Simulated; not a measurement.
# Co2As4Pt8, PBE: a self-consistent calculation at fixed positions

Program: an electronic-structure code (development build), plane waves with its own PAW datasets. The cell is a known structure type with other elements put in, then strained and with its atoms displaced. It was generated, and needn't be a real material.

## Input

Lengths are in Å, energies in eV and positions fractional. Keys for the starting density, mixing and convergence are left out.

```yaml
crystal:
  lattice:
    - [-0.002467, 5.083923, 5.079918]
    - [5.086641, -0.001099, 5.078549]
    - [5.085341, 5.081255, 0.000201]
  atoms:
    - { symbol: Co, position: [0.138728, 0.118949, 0.12241] }
    - { symbol: Co, position: [0.876527, 0.877382, 0.872829] }
    - { symbol: As, position: [0.494656, 0.481654, 0.525512] }
    - { symbol: As, position: [0.953321, 0.537538, 0.506837] }
    - { symbol: As, position: [0.492624, 0.498017, 0.98596] }
    - { symbol: As, position: [0.498655, 0.009953, 0.495773] }
    - { symbol: Pt, position: [0.238304, 0.27517, 0.28234] }
    - { symbol: Pt, position: [0.309756, 0.740699, 0.73707] }
    - { symbol: Pt, position: [0.254188, 0.260244, 0.747324] }
    - { symbol: Pt, position: [0.722357, 0.275357, 0.785212] }
    - { symbol: Pt, position: [0.720995, 0.257609, 0.252546] }
    - { symbol: Pt, position: [0.746746, 0.743616, 0.740856] }
    - { symbol: Pt, position: [0.264311, 0.736218, 0.264049] }
    - { symbol: Pt, position: [0.734007, 0.75139, 0.279394] }
kpoints:
  mp_grid: { grid: [3, 3, 3], shift: [0.0, 0.0, 0.0] }
magnetization:
  spin_polarized: false
scf:
  occupations: { method: fermi_dirac }
  lower_state_search: "off"
hamiltonian:
  pseudopotentials: { kind: paw }
  xc: pbe
basis:
  ecutwfc: 420
```

## Result

- Free energy: -129853.7045 eV per cell, -9275.2646 eV per atom (its zero depends on the PAW datasets)
- Energy extrapolated to zero smearing: -129853.4844 eV per cell
- Valence electrons: 238
- k-points at the start of the run: 14
- Spin: not polarised

Electrons near each atom are the smooth valence density's integral over a sphere (radii in Å: Co 1.39, As 1.40, Pt 1.40). The spheres may overlap, only waves up to 11 Å⁻¹ are summed, and the values aren't ionic charges.

| Atom | Electrons |
|---|---|
| Co 1 | 17.10 |
| Co 2 | 16.82 |
| As 3 | 14.57 |
| As 4 | 14.75 |
| As 5 | 15.08 |
| As 6 | 14.74 |
| Pt 7 | 17.04 |
| Pt 8 | 17.29 |
| Pt 9 | 17.11 |
| Pt 10 | 17.27 |
| Pt 11 | 17.03 |
| Pt 12 | 17.19 |
| Pt 13 | 17.00 |
| Pt 14 | 17.16 |

Long-wave Fourier components of the smooth valence density, as its integral over the cell times exp(-iG·r), in electrons:

| h k l | d, Å | Re | Im |
|---|---|---|---|
| 1 0 0 | 5.872 | -19.6 | 2.27 |
| 0 1 0 | 5.870 | -12.8 | 1.18 |
| 1 1 1 | 5.868 | 17.8 | 1.20 |
| 0 0 1 | 5.868 | -10.9 | 3.97 |
| 0 1 1 | 5.087 | 0.28 | -11.3 |
| 1 0 1 | 5.083 | -1.20 | -5.17 |
| 1 1 0 | 5.079 | -1.16 | 0.51 |
| 1 -1 0 | 3.597 | 30.5 | -3.65 |
| 1 0 -1 | 3.595 | 28.1 | 4.83 |
| 1 1 2 | 3.594 | -28.2 | 1.41 |
| 1 2 1 | 3.594 | -28.6 | -2.57 |
| 2 1 1 | 3.594 | -30.3 | 3.02 |
| 0 1 -1 | 3.592 | 27.0 | -1.81 |
| 1 -1 -1 | 3.068 | 30.5 | -1.04 |

This state isn't known to be the ground state.
